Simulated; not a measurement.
# Ge2Tb2Ti2, a composed functional: a self-consistent calculation at fixed positions

Program: an electronic-structure code (development build), plane waves with its own PAW datasets. The cell is strained, with displaced atoms. It was generated, and needn't be a real material.

## Input

Lengths are in Å, energies in eV and positions fractional. Keys for the starting density, mixing and convergence are left out.

```yaml
crystal:
  lattice:
    - [4.074142, 0.000978, 0.00891]
    - [0.000978, 4.048869, 0.004745]
    - [0.016843, 0.00897, 7.738183]
  atoms:
    - { symbol: Ge, position: [0.258091, 0.278337, 0.230224] }
    - { symbol: Ge, position: [0.745186, 0.72616, 0.768833] }
    - { symbol: Tb, position: [0.253754, 0.306, 0.658537] }
    - { symbol: Tb, position: [0.733558, 0.73563, 0.340441] }
    - { symbol: Ti, position: [0.735308, 0.189771, 0.032106] }
    - { symbol: Ti, position: [0.235905, 0.760121, 0.994008] }
kpoints:
  mp_grid: { grid: [5, 5, 3], shift: [0.5, 0.0, 0.5] }
magnetization:
  spin_polarized: false
scf:
  occupations: { method: fermi_dirac }
  lower_state_search: standard
hamiltonian:
  pseudopotentials: { kind: paw }
  xc: { exchange: r2scan, correlation: pbe }
basis:
  ecutwfc: 500
```

## Result

- Free energy: -33516.7428 eV per cell, -5586.1238 eV per atom (its zero depends on the PAW datasets)
- Energy extrapolated to zero smearing: -33516.5791 eV per cell
- Valence electrons: 90
- k-points at the start of the run: 38
- Spin: not polarised

Electrons near each atom are the smooth valence density's integral over a sphere (radii in Å: Ge 1.40, Tb 1.40, Ti 1.40). The spheres may overlap, only waves up to 11 Å⁻¹ are summed, and the values aren't ionic charges.

| Atom | Electrons |
|---|---|
| Ge 1 | 13.31 |
| Ge 2 | 13.22 |
| Tb 3 | 16.79 |
| Tb 4 | 16.82 |
| Ti 5 | 10.94 |
| Ti 6 | 10.88 |

Long-wave Fourier components of the smooth valence density, as its integral over the cell times exp(-iG·r), in electrons:

| h k l | d, Å | Re | Im |
|---|---|---|---|
| 0 0 1 | 7.738 | 6.29 | -1.84 |
| 1 0 0 | 4.074 | -2.74 | -0.04 |
| 0 1 0 | 4.049 | -5.93 | 1.51 |
| 0 0 2 | 3.869 | -16.4 | -2.99 |
| 1 0 1 | 3.611 | 3.47 | 1.18 |
| 1 0 -1 | 3.599 | -1.94 | -1.41 |
| 0 1 1 | 3.591 | 4.69 | -2.78 |
| 0 1 -1 | 3.584 | 7.79 | 3.45 |
| 1 1 0 | 2.873 | -26.8 | 5.74 |
| 1 -1 0 | 2.871 | 27.1 | 4.71 |
| 1 0 2 | 2.812 | -19.7 | -1.10 |
| 0 1 2 | 2.800 | -18.8 | 2.20 |
| 1 0 -2 | 2.799 | 22.3 | -0.26 |
| 0 1 -2 | 2.794 | 34.2 | -1.16 |

This state isn't known to be the ground state.
